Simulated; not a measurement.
# RuBr2, a composed functional: a self-consistent calculation at fixed positions

Program: an electronic-structure code (development build), plane waves with its own PAW datasets. The cell is a known structure type with other elements put in, at an estimated volume. It was generated, and needn't be a real material.

## Input

Lengths are in Å, energies in eV and positions fractional. Keys for the starting density, mixing and convergence are left out.

```yaml
crystal:
  lattice:
    - [1.87471939, 3.24710487, 0.0]
    - [-1.87471939, 3.24710487, 0.0]
    - [-1.87471939, 1.08236465, 6.14679375]
  atoms:
    - { symbol: Ru, position: [0.0, 0.0, 0.0] }
    - { symbol: Br, position: [0.25, 0.5, 0.75] }
    - { symbol: Br, position: [0.75, 0.5, 0.25] }
kpoints:
  mp_grid: { grid: [6, 6, 3], shift: [0.0, 0.5, 0.5] }
magnetization:
  spin_polarized: false
scf:
  occupations: { method: fermi_dirac, width: 0.0335 }
  lower_state_search: "off"
hamiltonian:
  pseudopotentials: { kind: paw }
  xc:
    exchange: { pbe: { weight: 1.0, kappa: 1.006, mu: 0.123 } }
    correlation: { pbe: { weight: 1.0, beta: 0.0405 } }
basis:
  ecutwfc: 420
```

## Result

- Free energy: -11297.9245 eV per cell, -3765.9748 eV per atom (its zero depends on the PAW datasets)
- Energy extrapolated to zero smearing: -11297.9245 eV per cell
- Valence electrons: 30
- k-points at the start of the run: 33
- Spin: not polarised

Electrons near each atom are the smooth valence density's integral over a sphere (radii in Å: Ru 1.40, Br 1.40). The spheres may overlap, only waves up to 11 Å⁻¹ are summed, and the values aren't ionic charges.

| Atom | Electrons |
|---|---|
| Ru 1 | 14.86 |
| Br 2 | 6.04 |
| Br 3 | 6.04 |

Long-wave Fourier components of the smooth valence density, as its integral over the cell times exp(-iG·r), in electrons:

| h k l | d, Å | Re | Im |
|---|---|---|---|
| 0 0 1 | 6.147 | 14.0 | 0.00 |
| 0 1 1 | 3.198 | 10.2 | 0.00 |
| 1 1 0 | 3.198 | 10.2 | 0.00 |
| 1 0 0 | 3.198 | 10.2 | 0.00 |
| 0 0 2 | 3.073 | 4.04 | 0.00 |
| 1 1 1 | 3.063 | 4.00 | 0.00 |
| 0 1 0 | 3.063 | 4.00 | 0.00 |
| 1 0 -1 | 3.063 | 4.00 | 0.00 |
| 0 1 2 | 2.655 | 12.8 | 0.00 |
| 1 0 1 | 2.655 | 12.8 | 0.00 |
| 1 1 -1 | 2.655 | 12.8 | 0.00 |
| 0 1 -1 | 2.437 | 7.74 | 0.00 |
| 1 0 -2 | 2.437 | 7.74 | 0.00 |
| 1 1 2 | 2.437 | 7.74 | 0.00 |

This state isn't known to be the ground state.
